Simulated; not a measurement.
# Se4Th2, a composed functional: a self-consistent calculation at fixed positions

Program: an electronic-structure code (development build), plane waves with its own PAW datasets. The cell is a known structure type with other elements put in, at an estimated volume. It was generated, and needn't be a real material.

## Input

Lengths are in Å, energies in eV and positions fractional. Keys for the starting density, mixing and convergence are left out.

```yaml
crystal:
  lattice:
    - [4.21447, 0.0, 0.0]
    - [0.0, 4.21447, 0.0]
    - [0.0, 0.0, 8.59855]
  atoms:
    - { symbol: Se, position: [0.0, 0.0, 0.0] }
    - { symbol: Se, position: [0.5, 0.5, 0.0] }
    - { symbol: Se, position: [0.5, 0.0, 0.63] }
    - { symbol: Se, position: [0.0, 0.5, 0.37] }
    - { symbol: Th, position: [0.5, 0.0, 0.27] }
    - { symbol: Th, position: [0.0, 0.5, 0.73] }
kpoints:
  mp_grid: { grid: [4, 4, 2], shift: [0.5, 0.5, 0.5] }
magnetization:
  spin_polarized: false
scf:
  occupations: { method: gaussian, width: 0.0463 }
  lower_state_search: "off"
hamiltonian:
  pseudopotentials: { kind: paw }
  xc: { exchange: { b88: 0.68, rpbe: 0.32 }, correlation: pbe }
basis:
  ecutwfc: 420
```

## Result

- Free energy: -48471.4284 eV per cell, -8078.5714 eV per atom (its zero depends on the PAW datasets)
- Energy extrapolated to zero smearing: -48471.4274 eV per cell
- Valence electrons: 88
- k-points at the start of the run: 3
- Spin: not polarised

Electrons near each atom are the smooth valence density's integral over a sphere (radii in Å: Se 1.40, Th 1.40). The spheres may overlap, only waves up to 11 Å⁻¹ are summed, and the values aren't ionic charges.

| Atom | Electrons |
|---|---|
| Se 1 | 15.05 |
| Se 2 | 15.05 |
| Se 3 | 15.16 |
| Se 4 | 15.16 |
| Th 5 | 8.49 |
| Th 6 | 8.49 |

Long-wave Fourier components of the smooth valence density, as the integral over the cell of the density times exp(-iG·r), in electrons:

| h k l | d, Å | Re | Im |
|---|---|---|---|
| 0 0 1 | 8.599 | 7.05 | 0.00 |
| 0 0 2 | 4.299 | 11.8 | 0.00 |
| 0 1 1 | 3.784 | 0.00 | 7.00 |
| 0 1 -1 | 3.784 | 0.00 | -7.00 |
| 1 0 1 | 3.784 | 0.00 | -7.00 |
| 1 0 -1 | 3.784 | 0.00 | 7.00 |
| 0 1 2 | 3.010 | 0.00 | -20.0 |
| 0 1 -2 | 3.010 | 0.00 | 20.0 |
| 1 0 2 | 3.010 | 0.00 | 20.0 |
| 1 0 -2 | 3.010 | 0.00 | -20.0 |
| 1 1 0 | 2.980 | -7.49 | 0.00 |
| 1 -1 0 | 2.980 | -7.49 | 0.00 |
| 0 0 3 | 2.866 | 40.0 | 0.00 |
| 1 1 1 | 2.816 | 36.0 | 0.00 |

This state isn't known to be the ground state.
